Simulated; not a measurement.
# PICa2, r2SCAN: a self-consistent calculation at fixed positions

Program: an electronic-structure code (development build), plane waves with its own PAW datasets. The cell is a known structure type with other elements put in, at an estimated volume. It was generated, and needn't be a real material.

## Input

Lengths are in Å, energies in eV and positions fractional. Keys for the starting density, mixing and convergence are left out.

```yaml
crystal:
  lattice:
    - [2.205173, 3.819468, 0.0]
    - [-2.205173, 3.819468, 0.0]
    - [-2.205173, 1.273153, 7.452553]
  atoms:
    - { symbol: P, position: [0.5, 0.0, 0.5] }
    - { symbol: I, position: [0.0, 0.0, 0.0] }
    - { symbol: Ca, position: [0.2313, 0.5374, 0.6939] }
    - { symbol: Ca, position: [0.7687, 0.4626, 0.3061] }
kpoints:
  mp_grid: { grid: [5, 5, 3], shift: [0.0, 0.0, 0.5] }
magnetization:
  spin_polarized: false
scf:
  occupations: { method: fermi_dirac }
  lower_state_search: "off"
hamiltonian:
  pseudopotentials: { kind: paw }
  xc: r2scan
basis:
  ecutwfc: 500
```

## Result

- Free energy: -11937.0294 eV per cell, -2984.2573 eV per atom (its zero depends on the PAW datasets)
- Energy extrapolated to zero smearing: -11937.0294 eV per cell
- Valence electrons: 42
- k-points at the start of the run: 24
- Spin: not polarised

Electrons near each atom are the smooth valence density's integral over a sphere (radii in Å: P 1.39, I 1.40, Ca 1.40). The spheres may overlap, only waves up to 11 Å⁻¹ are summed, and the values aren't ionic charges.

| Atom | Electrons |
|---|---|
| P 1 | 4.51 |
| I 2 | 15.15 |
| Ca 3 | 8.37 |
| Ca 4 | 8.37 |

Long-wave Fourier components of the smooth valence density, as its integral over the cell times exp(-iG·r), in electrons:

| h k l | d, Å | Re | Im |
|---|---|---|---|
| 0 0 1 | 7.453 | 4.83 | 0.00 |
| 1 1 0 | 3.765 | 10.7 | 0.00 |
| 0 1 1 | 3.765 | 10.7 | 0.00 |
| 1 0 0 | 3.765 | 10.7 | 0.00 |
| 0 0 2 | 3.726 | 4.83 | 0.00 |
| 1 1 1 | 3.614 | 1.95 | 0.00 |
| 0 1 0 | 3.614 | 1.95 | 0.00 |
| 1 0 -1 | 3.614 | 1.95 | 0.00 |
| 1 1 -1 | 3.154 | 23.0 | 0.00 |
| 0 1 2 | 3.154 | 23.0 | 0.00 |
| 1 0 1 | 3.154 | 23.0 | 0.00 |
| 0 1 -1 | 2.904 | 14.3 | 0.00 |
| 1 0 -2 | 2.904 | 14.3 | 0.00 |
| 1 1 2 | 2.904 | 14.3 | 0.00 |

This state isn't known to be the ground state.
